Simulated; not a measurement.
# CsF6BiC, a composed functional: a self-consistent calculation at fixed positions

Program: an electronic-structure code (development build), plane waves with its own PAW datasets. The cell is a crystal's, with a point defect. It was generated, and needn't be a real material.

## Input

Lengths are in Å, energies in eV and positions fractional. Keys for the starting density, mixing and convergence are left out.

```yaml
crystal:
  lattice:
    - [3.944014, 2.327699, 2.79372]
    - [-4.096843, 2.413614, 2.942121]
    - [-0.00201, -4.659507, 2.800011]
  atoms:
    - { symbol: Cs, position: [0.522692, 0.534152, 0.565562] }
    - { symbol: F, position: [0.698445, 0.798467, 0.105097] }
    - { symbol: F, position: [0.100901, 0.695642, 0.776233] }
    - { symbol: F, position: [0.749864, 0.110473, 0.694261] }
    - { symbol: F, position: [0.245822, 0.255997, 0.894199] }
    - { symbol: F, position: [0.848802, 0.282722, 0.175782] }
    - { symbol: F, position: [0.197048, 0.912932, 0.265715] }
    - { symbol: Bi, position: [0.97634, 0.007015, 0.974388] }
    - { symbol: C, position: [0.978754, 0.067458, 0.478818] }
kpoints:
  mp_grid: { grid: [4, 3, 4], shift: [0.5, 0.0, 0.0] }
magnetization:
  spin_polarized: false
scf:
  occupations: { method: fermi_dirac, width: 0.0336 }
  lower_state_search: "off"
hamiltonian:
  pseudopotentials: { kind: paw }
  xc: { exchange: { rpw86: 0.71, slater: 0.29 }, correlation: vwn5 }
basis:
  ecutwfc: 420
```

## Result

- Free energy: -23286.4962 eV per cell, -2587.3885 eV per atom (its zero depends on the PAW datasets)
- Energy extrapolated to zero smearing: -23286.4647 eV per cell
- Valence electrons: 70
- k-points at the start of the run: 24
- Spin: not polarised

Electrons near each atom are the smooth valence density's integral over a sphere (radii in Å: Cs 1.40, F 0.96, Bi 1.40, C 1.06). The spheres may overlap, only waves up to 11 Å⁻¹ are summed, and the values aren't ionic charges.

| Atom | Electrons |
|---|---|
| Cs 1 | 6.68 |
| F 2 | 6.68 |
| F 3 | 6.67 |
| F 4 | 6.74 |
| F 5 | 6.69 |
| F 6 | 6.69 |
| F 7 | 6.71 |
| Bi 8 | 13.24 |
| C 9 | 3.02 |

Long-wave Fourier components of the smooth valence density, as its integral over the cell times exp(-iG·r), in electrons:

| h k l | d, Å | Re | Im |
|---|---|---|---|
| 0 1 0 | 5.542 | 17.2 | -1.73 |
| 0 0 1 | 5.375 | 14.3 | 4.16 |
| 1 0 0 | 5.314 | 17.8 | 4.35 |
| 0 1 -1 | 4.085 | 7.19 | 2.43 |
| 1 -1 0 | 4.018 | 11.8 | 5.33 |
| 1 0 -1 | 4.011 | 8.43 | -0.06 |
| 1 1 0 | 3.677 | 17.6 | 0.86 |
| 0 1 1 | 3.666 | 11.6 | -4.47 |
| 1 0 1 | 3.583 | 14.4 | 0.93 |
| 1 1 -1 | 3.271 | 11.1 | 0.93 |
| 1 -1 -1 | 3.229 | 12.1 | 1.74 |
| 1 -1 1 | 3.207 | 6.67 | 3.61 |
| 1 1 1 | 2.844 | -20.5 | -0.46 |
| 0 2 0 | 2.771 | -4.39 | -1.42 |

This state isn't known to be the ground state.
